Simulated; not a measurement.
# Ga2Si2Li2, PBE0: a self-consistent calculation at fixed positions

Program: an electronic-structure code (development build), plane waves with its own PAW datasets. The cell is a known structure type with other elements put in, at an estimated volume. It was generated, and needn't be a real material.

## Input

Lengths are in Å, energies in eV and positions fractional. Keys for the starting density, mixing and convergence are left out.

```yaml
crystal:
  lattice:
    - [4.134827, 0.0, 0.0]
    - [-2.067413, 3.580869, 0.0]
    - [0.0, 0.0, 6.717732]
  atoms:
    - { symbol: Ga, position: [0.3333, 0.6667, 0.059] }
    - { symbol: Ga, position: [0.6666, 0.3333, 0.559] }
    - { symbol: Si, position: [0.3333, 0.6667, 0.444] }
    - { symbol: Si, position: [0.6666, 0.3333, 0.944] }
    - { symbol: Li, position: [0.0, 0.0, 0.247] }
    - { symbol: Li, position: [0.0, 0.0, 0.747] }
kpoints:
  mp_grid: { grid: [3, 3, 2], shift: [0, 0, 0] }
magnetization:
  spin_polarized: false
scf:
  occupations: { method: fermi_dirac }
hamiltonian:
  pseudopotentials: { kind: paw }
  xc: pbe0
basis:
  ecutwfc: 420
```

## Result

The hybrid ran on the mesh above. Its free energy and density were then corrected to a 5×5×3 mesh, by adding the change that a PBE run showed between the two meshes.

- Free energy: -9250.7126 eV per cell, -1541.7854 eV per atom (its zero depends on the PAW datasets)
- Valence electrons: 40
- k-points at the start of the run: 8
- Spin: not polarised

Electrons near each atom are the smooth valence density's integral over a sphere (radii in Å: Ga 1.40, Si 1.40, Li 1.40). The spheres may overlap, only waves up to 11 Å⁻¹ are summed, and the values aren't ionic charges.

| Atom | Electrons |
|---|---|
| Ga 1 | 12.20 |
| Ga 2 | 12.20 |
| Si 3 | 3.42 |
| Si 4 | 3.42 |
| Li 5 | 2.73 |
| Li 6 | 2.73 |

Long-wave Fourier components of the smooth valence density, as the integral over the cell of the density times exp(-iG·r), in electrons:

| h k l | d, Å | Re | Im |
|---|---|---|---|
| 0 1 0 | 3.581 | -7.62 | 0.00 |
| 1 0 0 | 3.581 | -7.63 | 0.00 |
| 1 -1 0 | 3.581 | -7.63 | 0.00 |
| 0 0 2 | 3.359 | 12.5 | -11.3 |
| 0 1 1 | 3.160 | 6.66 | 13.0 |
| 0 1 -1 | 3.160 | -6.66 | 13.0 |
| 1 0 1 | 3.160 | -6.66 | -13.0 |
| 1 0 -1 | 3.160 | 6.67 | -13.0 |
| 1 -1 1 | 3.160 | 6.66 | 13.0 |
| 1 -1 -1 | 3.160 | -6.67 | 13.0 |
| 0 1 2 | 2.450 | -9.51 | 5.00 |
| 0 1 -2 | 2.450 | -9.51 | -5.00 |
| 1 0 2 | 2.450 | -9.51 | 5.00 |
| 1 0 -2 | 2.450 | -9.50 | -5.00 |

This state isn't known to be the ground state.
